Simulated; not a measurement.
# Ru2Ge2Nd, PBEsol: a self-consistent calculation at fixed positions

Program: an electronic-structure code (development build), plane waves with its own PAW datasets. The cell is disordered. It was generated, and needn't be a real material.

## Input

Lengths are in Å, energies in eV and positions fractional. Keys for the starting density, mixing and convergence are left out.

```yaml
crystal:
  lattice:
    - [3.929227, 0.334401, 0.016461]
    - [-0.868052, 5.058816, -0.661094]
    - [0.375272, 0.337303, 4.948423]
  atoms:
    - { symbol: Ru, position: [0.069326, 0.216352, 0.496767] }
    - { symbol: Ru, position: [0.588945, 0.535227, 0.669421] }
    - { symbol: Ge, position: [0.702623, 0.991341, 0.860664] }
    - { symbol: Ge, position: [0.598366, 0.323476, 0.194318] }
    - { symbol: Nd, position: [0.142159, 0.719687, 0.15547] }
kpoints:
  mp_grid: { grid: [5, 4, 4], shift: [0.5, 0.0, 0.5] }
magnetization:
  spin_polarized: false
scf:
  occupations: { method: fermi_dirac }
hamiltonian:
  pseudopotentials: { kind: paw }
  xc: pbesol
basis:
  ecutwfc: 420
```

## Result

- Free energy: -27373.3672 eV per cell, -5474.6734 eV per atom (its zero depends on the PAW datasets)
- Energy extrapolated to zero smearing: -27373.0646 eV per cell
- Valence electrons: 74
- k-points at the start of the run: 40
- Spin: not polarised

Electrons near each atom are the smooth valence density's integral over a sphere (radii in Å: Ru 1.40, Ge 1.40, Nd 1.40). The spheres may overlap, only waves up to 11 Å⁻¹ are summed, and the values aren't ionic charges.

| Atom | Electrons |
|---|---|
| Ru 1 | 15.14 |
| Ru 2 | 15.06 |
| Ge 3 | 13.14 |
| Ge 4 | 13.28 |
| Nd 5 | 11.60 |

Long-wave Fourier components of the smooth valence density, as the integral over the cell of the density times exp(-iG·r), in electrons:

| h k l | d, Å | Re | Im |
|---|---|---|---|
| 0 1 0 | 5.145 | -5.53 | -10.0 |
| 0 0 1 | 4.945 | -2.05 | 0.71 |
| 1 0 0 | 3.917 | -6.08 | 11.4 |
| 0 1 -1 | 3.690 | 12.6 | 7.15 |
| 0 1 1 | 3.452 | 1.79 | 15.1 |
| 1 -1 0 | 3.243 | 5.66 | 1.35 |
| 1 0 1 | 3.196 | -18.6 | 0.71 |
| 1 1 0 | 3.004 | 14.1 | 2.34 |
| 1 0 -1 | 2.958 | 3.45 | 11.9 |
| 1 -1 1 | 2.856 | -29.9 | 6.74 |
| 1 1 1 | 2.593 | 7.44 | 12.6 |
| 1 -1 -1 | 2.587 | 1.14 | -14.4 |
| 0 2 0 | 2.572 | -1.48 | -0.83 |
| 1 1 -1 | 2.543 | -4.03 | 26.6 |

This state isn't known to be the ground state. Spin polarisation was switched off, and a magnetic state may lie much lower.
